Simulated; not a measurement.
# C8Sc6Ir2, r2SCAN: a self-consistent calculation at fixed positions

Program: an electronic-structure code (development build), plane waves with its own PAW datasets. The cell is strained, with displaced atoms. It was generated, and needn't be a real material.

## Input

Lengths are in Å, energies in eV and positions fractional. Keys for the starting density, mixing and convergence are left out.

```yaml
crystal:
  lattice:
    - [5.560175, 0.021492, -0.050337]
    - [2.756597, -6.213805, -0.037525]
    - [1.520344, -0.005212, -5.287122]
  atoms:
    - { symbol: C, position: [0.285961, 0.271551, 0.930222] }
    - { symbol: C, position: [0.453262, 0.240773, 0.070988] }
    - { symbol: C, position: [0.717898, 0.740277, 0.076699] }
    - { symbol: C, position: [0.556782, 0.732643, 0.915908] }
    - { symbol: C, position: [0.043246, 0.746934, 0.426851] }
    - { symbol: C, position: [0.220509, 0.758463, 0.567075] }
    - { symbol: C, position: [0.961456, 0.277976, 0.562349] }
    - { symbol: C, position: [0.748309, 0.300118, 0.404597] }
    - { symbol: Sc, position: [0.191396, 0.610334, 0.986687] }
    - { symbol: Sc, position: [0.794286, 0.363427, 0.019282] }
    - { symbol: Sc, position: [0.286691, 0.398823, 0.487004] }
    - { symbol: Sc, position: [0.685153, 0.627911, 0.485845] }
    - { symbol: Sc, position: [0.746725, 0.999559, 0.768695] }
    - { symbol: Sc, position: [0.24713, 0.997614, 0.232877] }
    - { symbol: Ir, position: [0.25515, 0.028388, 0.721777] }
    - { symbol: Ir, position: [0.725529, 0.007398, 0.281947] }
kpoints:
  mp_grid: { grid: [4, 3, 4], shift: [0.0, 0.0, 0.5] }
magnetization:
  spin_polarized: false
scf:
  occupations: { method: gaussian, width: 0.0133 }
  lower_state_search: "off"
hamiltonian:
  pseudopotentials: { kind: paw }
  xc: r2scan
basis:
  ecutwfc: 500
```

## Result

- Free energy: -38761.9971 eV per cell, -2422.6248 eV per atom (its zero depends on the PAW datasets)
- Energy extrapolated to zero smearing: -38761.9968 eV per cell
- Valence electrons: 132
- k-points at the start of the run: 24
- Spin: not polarised

Electrons near each atom are the smooth valence density's integral over a sphere (radii in Å: C 1.06, Sc 1.40, Ir 1.40). The spheres may overlap, only waves up to 11 Å⁻¹ are summed, and the values aren't ionic charges.

| Atom | Electrons |
|---|---|
| C 1 | 4.41 |
| C 2 | 4.47 |
| C 3 | 4.16 |
| C 4 | 4.07 |
| C 5 | 4.17 |
| C 6 | 4.18 |
| C 7 | 3.97 |
| C 8 | 4.00 |
| Sc 9 | 9.84 |
| Sc 10 | 9.99 |
| Sc 11 | 10.00 |
| Sc 12 | 10.02 |
| Sc 13 | 9.97 |
| Sc 14 | 9.99 |
| Ir 15 | 16.31 |
| Ir 16 | 16.33 |

Long-wave Fourier components of the smooth valence density, as its integral over the cell times exp(-iG·r), in electrons:

| h k l | d, Å | Re | Im |
|---|---|---|---|
| 0 1 0 | 6.224 | 18.4 | -2.84 |
| 0 0 1 | 5.273 | -3.40 | -2.44 |
| 1 0 0 | 4.915 | -3.18 | -0.18 |
| 1 1 0 | 4.885 | -4.26 | 0.66 |
| 1 0 1 | 4.181 | 13.2 | 2.33 |
| 1 1 1 | 4.172 | 12.3 | -0.44 |
| 0 1 1 | 4.032 | -1.56 | -0.79 |
| 0 1 -1 | 4.015 | -1.88 | -2.95 |
| 1 -1 0 | 3.288 | -1.05 | 0.70 |
| 1 2 0 | 3.261 | -4.65 | -0.94 |
| 1 0 -1 | 3.202 | -13.2 | -0.55 |
| 1 1 -1 | 3.190 | -7.78 | 2.97 |
| 0 2 0 | 3.112 | 16.2 | -2.56 |
| 1 -1 1 | 3.035 | -8.46 | 2.53 |

This state isn't known to be the ground state.
